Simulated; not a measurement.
# Ga8Er2V4, PBE: a self-consistent calculation at fixed positions

Program: an electronic-structure code (development build), plane waves with its own PAW datasets. The cell is a slab in vacuum. It was generated, and needn't be a real material.

## Input

Lengths are in Å, energies in eV and positions fractional. Keys for the starting density, mixing and convergence are left out.

```yaml
crystal:
  lattice:
    - [5.380047, 0.0, 0.0]
    - [-2.674069, 4.561786, 0.0]
    - [0.0, 0.0, 18.803285]
  atoms:
    - { symbol: Ga, position: [0.614301, 0.418828, 0.058441] }
    - { symbol: Ga, position: [0.581865, 0.919344, 0.302962] }
    - { symbol: Ga, position: [0.00428, 0.558279, 0.155171] }
    - { symbol: Ga, position: [0.980133, 0.048576, 0.393453] }
    - { symbol: Ga, position: [0.412523, 0.813868, 0.050879] }
    - { symbol: Ga, position: [0.304312, 0.160782, 0.309738] }
    - { symbol: Ga, position: [0.982928, 0.076673, 0.198495] }
    - { symbol: Ga, position: [0.917413, 0.475938, 0.451481] }
    - { symbol: Er, position: [0.998403, 0.125438, 0.059896] }
    - { symbol: Er, position: [0.975652, 0.544825, 0.294945] }
    - { symbol: V, position: [0.481732, 0.085698, 0.188812] }
    - { symbol: V, position: [0.472764, 0.503973, 0.422253] }
    - { symbol: V, position: [0.496493, 0.582146, 0.158589] }
    - { symbol: V, position: [0.43842, 0.015657, 0.410354] }
kpoints:
  mp_grid: { grid: [4, 4, 1], shift: [0.0, 0.5, 0.0] }
magnetization:
  spin_polarized: false
scf:
  occupations: { method: fermi_dirac }
  lower_state_search: "off"
hamiltonian:
  pseudopotentials: { kind: paw }
  xc: pbe
basis:
  ecutwfc: 420
```

## Result

- Free energy: -66083.0176 eV per cell, -4720.2155 eV per atom (its zero depends on the PAW datasets)
- Energy extrapolated to zero smearing: -66082.3183 eV per cell
- Valence electrons: 200
- k-points at the start of the run: 8
- Spin: not polarised

Electrons near each atom are the smooth valence density's integral over a sphere (radii in Å: Ga 1.40, Er 1.40, V 1.40). The spheres may overlap, only waves up to 11 Å⁻¹ are summed, and the values aren't ionic charges.

| Atom | Electrons |
|---|---|
| Ga 1 | 12.21 |
| Ga 2 | 12.51 |
| Ga 3 | 12.39 |
| Ga 4 | 12.47 |
| Ga 5 | 12.07 |
| Ga 6 | 12.73 |
| Ga 7 | 12.37 |
| Ga 8 | 12.03 |
| Er 9 | 20.15 |
| Er 10 | 20.15 |
| V 11 | 12.26 |
| V 12 | 12.07 |
| V 13 | 12.31 |
| V 14 | 12.40 |

Long-wave Fourier components of the smooth valence density, as its integral over the cell times exp(-iG·r), in electrons:

| h k l | d, Å | Re | Im |
|---|---|---|---|
| 0 0 1 | 18.803 | 7.97 | -132 |
| 0 0 2 | 9.402 | -5.35 | -1.05 |
| 0 0 3 | 6.268 | 10.3 | -49.4 |
| 0 0 4 | 4.701 | -12.3 | -7.50 |
| 1 0 0 | 4.641 | 5.75 | -0.10 |
| 1 -1 0 | 4.627 | -7.94 | 1.11 |
| 0 1 0 | 4.562 | 4.41 | -14.0 |
| 1 0 1 | 4.506 | -2.70 | -4.47 |
| 1 0 -1 | 4.506 | 1.26 | 6.63 |
| 1 -1 1 | 4.493 | 7.90 | 22.1 |
| 1 -1 -1 | 4.493 | 12.1 | 4.75 |
| 0 1 1 | 4.433 | -2.79 | -6.39 |
| 0 1 -1 | 4.433 | 12.0 | 4.98 |
| 1 0 2 | 4.162 | -2.03 | 2.68 |

This state isn't known to be the ground state.
